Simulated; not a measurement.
# SrAlGeH, PBEsol with spin-orbit coupling: a self-consistent calculation at fixed positions

Program: an electronic-structure code (development build), plane waves with its own PAW datasets. The cell is a known structure type with other elements put in, at an estimated volume. It was generated, and needn't be a real material.

## Input

Lengths are in Å, energies in eV and positions fractional. Keys for the starting density, mixing and convergence are left out.

```yaml
crystal:
  lattice:
    - [2.150823, 3.725332, 0.0]
    - [-2.150823, 3.725332, 0.0]
    - [0.0, 0.0, 5.164204]
  atoms:
    - { symbol: Sr, position: [0.0, 0.0, 0.0] }
    - { symbol: Al, position: [0.66667, 0.66666, 0.5395] }
    - { symbol: Ge, position: [0.33333, 0.33334, 0.4551] }
    - { symbol: H, position: [0.66667, 0.66666, 0.8703] }
kpoints:
  mp_grid: { grid: [5, 5, 4], shift: [0.0, 0.0, 0.5] }
magnetization:
  noncollinear: true
  spin_orbit: true
scf:
  occupations: { method: fermi_dirac }
hamiltonian:
  pseudopotentials: { kind: paw_fr }
  xc: pbesol
basis:
  ecutwfc: 420
```

## Result

- Free energy: -8288.5878 eV per cell, -2072.1469 eV per atom (its zero depends on the PAW datasets)
- Energy extrapolated to zero smearing: -8288.5870 eV per cell
- Valence electrons: 28
- k-points at the start of the run: 14
- Spin: spinor wavefunctions, with every site's spin moment under 0.01 μB

Electrons near each atom are the smooth valence density's integral over a sphere (radii in Å: Sr 1.40, Al 1.40, Ge 1.40, H 0.66). The spheres may overlap, only waves up to 11 Å⁻¹ are summed, and the values aren't ionic charges.

| Atom | Electrons |
|---|---|
| Sr 1 | 8.01 |
| Al 2 | 2.23 |
| Ge 3 | 13.06 |
| H 4 | 0.67 |

Long-wave Fourier components of the smooth valence density, as its integral over the cell times exp(-iG·r), in electrons:

| h k l | d, Å | Re | Im |
|---|---|---|---|
| 0 0 1 | 5.164 | -5.49 | -2.32 |
| 0 1 0 | 3.725 | -0.64 | -7.89 |
| 1 0 0 | 3.725 | -0.64 | -7.89 |
| 1 1 0 | 3.725 | -0.64 | 7.89 |
| 0 1 1 | 3.021 | 6.36 | 9.14 |
| 0 1 -1 | 3.021 | 12.2 | 7.11 |
| 1 0 1 | 3.021 | 6.36 | 9.14 |
| 1 0 -1 | 3.021 | 12.2 | 7.11 |
| 1 1 1 | 3.021 | 12.2 | -7.11 |
| 1 1 -1 | 3.021 | 6.36 | -9.14 |
| 0 0 2 | 2.582 | 11.3 | 5.25 |
| 1 2 0 | 2.151 | 10.8 | 0.00 |
| 1 -1 0 | 2.151 | 10.8 | 0.00 |
| 2 1 0 | 2.151 | 10.8 | 0.00 |

This state isn't known to be the ground state.
